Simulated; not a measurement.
# Ag2F11Hf2Tb, r2SCAN: a self-consistent calculation at fixed positions

Program: an electronic-structure code (development build), plane waves with its own PAW datasets. The cell is a crystal's, with a point defect. It was generated, and needn't be a real material.

## Input

Lengths are in Å, energies in eV and positions fractional. Keys for the starting density, mixing and convergence are left out.

```yaml
crystal:
  lattice:
    - [5.11524, 3.759545, 0.058819]
    - [5.155577, -3.813499, 0.016713]
    - [3.663016, -0.061867, -7.645668]
  atoms:
    - { symbol: Ag, position: [0.002358, 0.0005, 0.002016] }
    - { symbol: F, position: [0.240788, 0.793674, 0.690827] }
    - { symbol: F, position: [0.19663, 0.765724, 0.311703] }
    - { symbol: F, position: [0.764703, 0.20415, 0.308562] }
    - { symbol: F, position: [0.799911, 0.235057, 0.690766] }
    - { symbol: Ag, position: [0.002042, 0.998907, 0.499492] }
    - { symbol: F, position: [0.268677, 0.283011, 0.88826] }
    - { symbol: F, position: [0.726467, 0.719911, 0.114842] }
    - { symbol: F, position: [0.337677, 0.663821, 0.998056] }
    - { symbol: F, position: [0.664607, 0.332646, 0.004006] }
    - { symbol: Hf, position: [0.508247, 0.50712, 0.767294] }
    - { symbol: Hf, position: [0.496881, 0.499854, 0.231026] }
    - { symbol: F, position: [0.254111, 0.258931, 0.345498] }
    - { symbol: F, position: [0.745423, 0.744558, 0.65282] }
    - { symbol: F, position: [0.49793, 0.499706, 0.501752] }
    - { symbol: Tb, position: [0.623513, 0.876931, 0.370357] }
kpoints:
  mp_grid: { grid: [3, 3, 3], shift: [0.5, 0.0, 0.0] }
magnetization:
  spin_polarized: false
scf:
  occupations: { method: fermi_dirac, width: 0.0246 }
  lower_state_search: standard
hamiltonian:
  pseudopotentials: { kind: paw }
  xc: r2scan
basis:
  ecutwfc: 500
```

## Result

- Free energy: -65547.1946 eV per cell, -4096.6997 eV per atom (its zero depends on the PAW datasets)
- Energy extrapolated to zero smearing: -65547.1697 eV per cell
- Valence electrons: 186
- k-points at the start of the run: 14
- Spin: not polarised

Electrons near each atom are the smooth valence density's integral over a sphere (radii in Å: Ag 1.40, F 0.96, Hf 1.40, Tb 1.40). The spheres may overlap, only waves up to 11 Å⁻¹ are summed, and the values aren't ionic charges.

| Atom | Electrons |
|---|---|
| Ag 1 | 17.74 |
| F 2 | 6.70 |
| F 3 | 6.69 |
| F 4 | 6.73 |
| F 5 | 6.68 |
| Ag 6 | 17.87 |
| F 7 | 6.68 |
| F 8 | 6.72 |
| F 9 | 6.71 |
| F 10 | 6.71 |
| Hf 11 | 23.59 |
| Hf 12 | 23.64 |
| F 13 | 6.68 |
| F 14 | 6.70 |
| F 15 | 6.73 |
| Tb 16 | 16.75 |

Long-wave Fourier components of the smooth valence density, as its integral over the cell times exp(-iG·r), in electrons:

| h k l | d, Å | Re | Im |
|---|---|---|---|
| 0 0 1 | 7.672 | -6.86 | -12.6 |
| 0 1 0 | 5.885 | -11.6 | 12.1 |
| 1 0 0 | 5.857 | -33.1 | 11.3 |
| 0 1 1 | 5.459 | -11.4 | -16.4 |
| 1 0 1 | 5.377 | 4.22 | 0.20 |
| 1 1 1 | 5.036 | 16.3 | 10.3 |
| 1 1 0 | 4.648 | 78.0 | -1.72 |
| 1 0 -1 | 4.164 | -5.10 | -13.6 |
| 0 1 -1 | 4.146 | -19.0 | 0.50 |
| 1 1 2 | 3.877 | -12.6 | -13.2 |
| 0 0 2 | 3.836 | -11.9 | 12.5 |
| 1 -1 0 | 3.786 | 69.7 | 14.2 |
| 0 1 2 | 3.721 | 62.8 | 8.40 |
| 1 0 2 | 3.676 | 64.4 | -10.6 |

This state isn't known to be the ground state.
